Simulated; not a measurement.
# As2Fe2Li2, HSE06: a self-consistent calculation at fixed positions

Program: an electronic-structure code (development build), plane waves with its own PAW datasets. The cell is strained, with displaced atoms. It was generated, and needn't be a real material.

## Input

Lengths are in Å, energies in eV and positions fractional. Keys for the starting density, mixing and convergence are left out.

```yaml
crystal:
  lattice:
    - [3.604283, 0.018926, 0.070237]
    - [0.018926, 3.67073, 0.009613]
    - [0.117722, 0.016113, 6.295184]
  atoms:
    - { symbol: As, position: [0.234754, 0.25243, 0.233356] }
    - { symbol: As, position: [0.750241, 0.76176, 0.763601] }
    - { symbol: Fe, position: [0.759711, 0.263768, 0.999295] }
    - { symbol: Fe, position: [0.254316, 0.738293, 0.995115] }
    - { symbol: Li, position: [0.249304, 0.251126, 0.650395] }
    - { symbol: Li, position: [0.748907, 0.760497, 0.347226] }
kpoints:
  mp_grid: { grid: [3, 3, 2], shift: [0, 0, 0] }
magnetization:
  spin_polarized: false
scf:
  occupations: { method: fermi_dirac }
hamiltonian:
  pseudopotentials: { kind: paw }
  xc: hse06
basis:
  ecutwfc: 420
```

## Result

The hybrid ran on the mesh above. Its free energy and density were then corrected to a 5×5×3 mesh, by adding the change that a PBE run showed between the two meshes.

- Free energy: -19081.7139 eV per cell, -3180.2856 eV per atom (its zero depends on the PAW datasets)
- Valence electrons: 68
- k-points at the start of the run: 10
- Spin: not polarised

Electrons near each atom are the smooth valence density's integral over a sphere (radii in Å: As 1.40, Fe 1.40, Li 1.40). The spheres may overlap, only waves up to 11 Å⁻¹ are summed, and the values aren't ionic charges.

| Atom | Electrons |
|---|---|
| As 1 | 14.47 |
| As 2 | 14.49 |
| Fe 3 | 16.24 |
| Fe 4 | 16.25 |
| Li 5 | 2.90 |
| Li 6 | 2.89 |

Long-wave Fourier components of the smooth valence density, as its integral over the cell times exp(-iG·r), in electrons:

| h k l | d, Å | Re | Im |
|---|---|---|---|
| 0 0 1 | 6.292 | 29.1 | 0.52 |
| 0 1 0 | 3.671 | -1.23 | -0.02 |
| 1 0 0 | 3.602 | 1.51 | 0.04 |
| 1 0 1 | 3.179 | -16.8 | -1.15 |
| 0 1 1 | 3.177 | -19.9 | 0.62 |
| 0 1 -1 | 3.164 | 15.9 | -0.95 |
| 0 0 2 | 3.146 | 1.92 | 0.42 |
| 1 0 -1 | 3.076 | 17.4 | 0.78 |
| 1 1 0 | 2.584 | -0.85 | -0.99 |
| 1 -1 0 | 2.558 | 0.65 | 2.58 |
| 1 1 1 | 2.417 | 18.7 | -0.73 |
| 1 0 2 | 2.416 | -6.18 | -0.35 |
| 0 1 2 | 2.394 | -8.85 | 0.10 |
| 1 -1 1 | 2.389 | -19.6 | 0.50 |

This state isn't known to be the ground state.
